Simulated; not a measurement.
# Zn8Sc8, PBE: a self-consistent calculation at fixed positions

Program: an electronic-structure code (development build), plane waves with its own PAW datasets. The cell is a slab in vacuum. It was generated, and needn't be a real material.

## Input

Lengths are in Å, energies in eV and positions fractional. Keys for the starting density, mixing and convergence are left out.

```yaml
crystal:
  lattice:
    - [3.424283, 0.0, 0.0]
    - [-0.13575, -3.287782, 0.0]
    - [0.0, 0.0, 39.072569]
  atoms:
    - { symbol: Zn, position: [0.474012, 0.393655, 0.07072] }
    - { symbol: Zn, position: [0.366771, 0.369171, 0.160861] }
    - { symbol: Zn, position: [0.421512, 0.307406, 0.236182] }
    - { symbol: Zn, position: [0.315739, 0.314286, 0.3265] }
    - { symbol: Zn, position: [0.441609, 0.227736, 0.411877] }
    - { symbol: Zn, position: [0.21185, 0.103283, 0.500296] }
    - { symbol: Zn, position: [0.212622, 0.147128, 0.59164] }
    - { symbol: Zn, position: [0.151245, 0.017169, 0.680175] }
    - { symbol: Sc, position: [0.937042, 0.029986, 0.020713] }
    - { symbol: Sc, position: [0.032635, 0.861991, 0.106866] }
    - { symbol: Sc, position: [0.857526, 0.913908, 0.207381] }
    - { symbol: Sc, position: [0.881317, 0.848502, 0.277446] }
    - { symbol: Sc, position: [0.821487, 0.773383, 0.369259] }
    - { symbol: Sc, position: [0.757316, 0.737192, 0.4655] }
    - { symbol: Sc, position: [0.705234, 0.640887, 0.551739] }
    - { symbol: Sc, position: [0.622141, 0.498925, 0.637554] }
kpoints:
  mp_grid: { grid: [5, 6, 1], shift: [0.5, 0.5, 0.0] }
magnetization:
  spin_polarized: false
scf:
  occupations: { method: fermi_dirac }
  lower_state_search: "off"
hamiltonian:
  pseudopotentials: { kind: paw }
  xc: pbe
basis:
  ecutwfc: 420
```

## Result

- Free energy: -43639.3600 eV per cell, -2727.4600 eV per atom (its zero depends on the PAW datasets)
- Energy extrapolated to zero smearing: -43639.0968 eV per cell
- Valence electrons: 184
- k-points at the start of the run: 15
- Spin: not polarised

Electrons near each atom are the smooth valence density's integral over a sphere (radii in Å: Zn 1.40, Sc 1.40). The spheres may overlap, only waves up to 11 Å⁻¹ are summed, and the values aren't ionic charges.

| Atom | Electrons |
|---|---|
| Zn 1 | 11.37 |
| Zn 2 | 11.17 |
| Zn 3 | 11.68 |
| Zn 4 | 11.24 |
| Zn 5 | 11.24 |
| Zn 6 | 11.41 |
| Zn 7 | 11.39 |
| Zn 8 | 11.03 |
| Sc 9 | 9.33 |
| Sc 10 | 9.52 |
| Sc 11 | 9.81 |
| Sc 12 | 9.55 |
| Sc 13 | 9.51 |
| Sc 14 | 9.59 |
| Sc 15 | 9.45 |
| Sc 16 | 9.52 |

Long-wave Fourier components of the smooth valence density, as its integral over the cell times exp(-iG·r), in electrons:

| h k l | d, Å | Re | Im |
|---|---|---|---|
| 0 0 1 | 39.073 | -39.8 | -54.9 |
| 0 0 2 | 19.536 | 7.59 | -38.7 |
| 0 0 3 | 13.024 | 7.96 | 1.37 |
| 0 0 4 | 9.768 | -5.89 | -4.81 |
| 0 0 5 | 7.814 | 0.68 | -20.4 |
| 0 0 6 | 6.512 | 2.87 | -10.6 |
| 0 0 7 | 5.582 | -13.1 | 2.75 |
| 0 0 8 | 4.884 | -2.07 | 3.51 |
| 0 0 9 | 4.341 | 5.33 | -9.73 |
| 0 0 10 | 3.907 | 7.78 | 8.04 |
| 0 0 11 | 3.552 | -14.2 | -4.37 |
| 1 0 0 | 3.421 | -6.62 | -12.7 |
| 1 0 1 | 3.408 | 6.79 | 11.5 |
| 1 0 -1 | 3.408 | 3.86 | -7.20 |

This state isn't known to be the ground state.
